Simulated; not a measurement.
# Cu2Pt2, a composed functional: a self-consistent calculation at fixed positions

Program: an electronic-structure code (development build), plane waves with its own PAW datasets. The cell is a known structure type with other elements put in, at an estimated volume. It was generated, and needn't be a real material.

## Input

Lengths are in Å, energies in eV and positions fractional. Keys for the starting density, mixing and convergence are left out.

```yaml
crystal:
  lattice:
    - [3.952506, 0.0, 0.0]
    - [0.0, 3.952506, 0.0]
    - [0.0, 0.0, 3.799499]
  atoms:
    - { symbol: Cu, position: [0.0, 0.5, 0.5], spin: 1.0 }
    - { symbol: Cu, position: [0.5, 0.0, 0.5], spin: 1.0 }
    - { symbol: Pt, position: [0.0, 0.0, 0.0], spin: 0.0 }
    - { symbol: Pt, position: [0.5, 0.5, 0.0], spin: 0.0 }
kpoints:
  mp_grid: { grid: [3, 3, 3], shift: [0, 0, 0] }
magnetization:
  spin_polarized: true
scf:
  occupations: { method: fermi_dirac }
hamiltonian:
  pseudopotentials: { kind: paw }
  xc:
    exchange: pbe
    correlation: pbe
    exx: { coeff: 0.326, omega: 0.246 }
basis:
  ecutwfc: 420
```

## Result

The hybrid ran on the mesh above. Its free energy and density were then corrected to a 5×5×5 mesh, by adding the change that a PBE run showed between the two meshes.

- Free energy: -38300.0349 eV per cell, -9575.0087 eV per atom (its zero depends on the PAW datasets)
- Valence electrons: 74
- k-points at the start of the run: 6
- Spin: collinear
- Total spin moment of the cell: about 0.1 μB

Electrons near each atom are the smooth valence density's integral over a sphere (radii in Å: Cu 1.40, Pt 1.40). The spheres may overlap, only waves up to 11 Å⁻¹ are summed, and the values aren't ionic charges. The spin moments are the program's own, from other spheres that don't overlap.

| Atom | Electrons | Spin moment, μB |
|---|---|---|
| Cu 1 | 18.51 | 0.00 |
| Cu 2 | 18.51 | 0.00 |
| Pt 3 | 17.00 | 0.05 |
| Pt 4 | 17.00 | 0.05 |

Long-wave Fourier components of the smooth valence density, as the integral over the cell of the density times exp(-iG·r), in electrons:

| h k l | d, Å | Re | Im |
|---|---|---|---|
| 0 0 1 | 3.800 | -5.91 | 0.00 |
| 1 1 0 | 2.795 | -8.00 | 0.00 |
| 1 -1 0 | 2.795 | -8.00 | 0.00 |
| 1 1 1 | 2.251 | 40.4 | 0.00 |
| 1 1 -1 | 2.251 | 40.4 | 0.00 |
| 1 -1 1 | 2.251 | 40.4 | 0.00 |
| 1 -1 -1 | 2.251 | 40.4 | 0.00 |
| 0 2 0 | 1.976 | 35.3 | 0.00 |
| 2 0 0 | 1.976 | 35.3 | 0.00 |
| 0 0 2 | 1.900 | 33.5 | 0.00 |
| 0 2 1 | 1.753 | -10.6 | 0.00 |
| 0 2 -1 | 1.753 | -10.6 | 0.00 |
| 2 0 1 | 1.753 | -10.6 | 0.00 |
| 2 0 -1 | 1.753 | -10.6 | 0.00 |

This state isn't known to be the ground state. The atoms' spin moments are those before the correction to the finer mesh.
